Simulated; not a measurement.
# La3Mg3Au3, r2SCAN: a self-consistent calculation at fixed positions

Program: an electronic-structure code (development build), plane waves with its own PAW datasets. The cell is a slab in vacuum. It was generated, and needn't be a real material.

## Input

Lengths are in Å, energies in eV and positions fractional. Keys for the starting density, mixing and convergence are left out.

```yaml
crystal:
  lattice:
    - [13.913549, 0.0, 0.0]
    - [-0.00854, 4.396365, 0.0]
    - [0.0, 0.0, 11.82504]
  atoms:
    - { symbol: La, position: [0.885226, 0.981369, 0.069535] }
    - { symbol: La, position: [0.194205, 0.011657, 0.15352] }
    - { symbol: La, position: [0.484339, 0.003352, 0.065309] }
    - { symbol: Mg, position: [0.568505, 0.493305, 0.283678] }
    - { symbol: Mg, position: [0.697281, 0.561779, 0.049625] }
    - { symbol: Mg, position: [0.801979, 0.478153, 0.30838] }
    - { symbol: Au, position: [0.350022, 0.52191, 0.202012] }
    - { symbol: Au, position: [0.013028, 0.507355, 0.209428] }
    - { symbol: Au, position: [0.68996, 0.013724, 0.197939] }
kpoints:
  mp_grid: { grid: [2, 4, 1], shift: [0.5, 0.5, 0.0] }
magnetization:
  spin_polarized: false
scf:
  occupations: { method: fermi_dirac }
  lower_state_search: "off"
hamiltonian:
  pseudopotentials: { kind: paw }
  xc: r2scan
basis:
  ecutwfc: 500
```

## Result

- Free energy: -64061.7485 eV per cell, -7117.9721 eV per atom (its zero depends on the PAW datasets)
- Energy extrapolated to zero smearing: -64061.5216 eV per cell
- Valence electrons: 120
- k-points at the start of the run: 4
- Spin: not polarised

Electrons near each atom are the smooth valence density's integral over a sphere (radii in Å: La 1.40, Mg 1.40, Au 1.40). The spheres may overlap, only waves up to 11 Å⁻¹ are summed, and the values aren't ionic charges.

| Atom | Electrons |
|---|---|
| La 1 | 8.11 |
| La 2 | 8.05 |
| La 3 | 8.09 |
| Mg 4 | 8.73 |
| Mg 5 | 8.88 |
| Mg 6 | 8.69 |
| Au 7 | 17.79 |
| Au 8 | 17.76 |
| Au 9 | 17.88 |

Long-wave Fourier components of the smooth valence density, as its integral over the cell times exp(-iG·r), in electrons:

| h k l | d, Å | Re | Im |
|---|---|---|---|
| 1 0 0 | 13.914 | -7.16 | 19.4 |
| 0 0 1 | 11.825 | 43.9 | -91.0 |
| 1 0 1 | 9.010 | 7.05 | 8.63 |
| 1 0 -1 | 9.010 | -13.7 | 1.41 |
| 2 0 0 | 6.957 | -6.44 | -0.46 |
| 2 0 1 | 5.996 | -3.67 | 5.17 |
| 2 0 -1 | 5.996 | -0.56 | -4.50 |
| 0 0 2 | 5.912 | -41.4 | -43.5 |
| 1 0 2 | 5.442 | -5.48 | 2.66 |
| 1 0 -2 | 5.442 | 3.27 | 2.27 |
| 3 0 0 | 4.638 | 25.8 | -9.46 |
| 2 0 2 | 4.505 | -0.14 | 5.76 |
| 2 0 -2 | 4.505 | 1.85 | -0.07 |
| 0 1 0 | 4.396 | -20.0 | 3.33 |

This state isn't known to be the ground state.
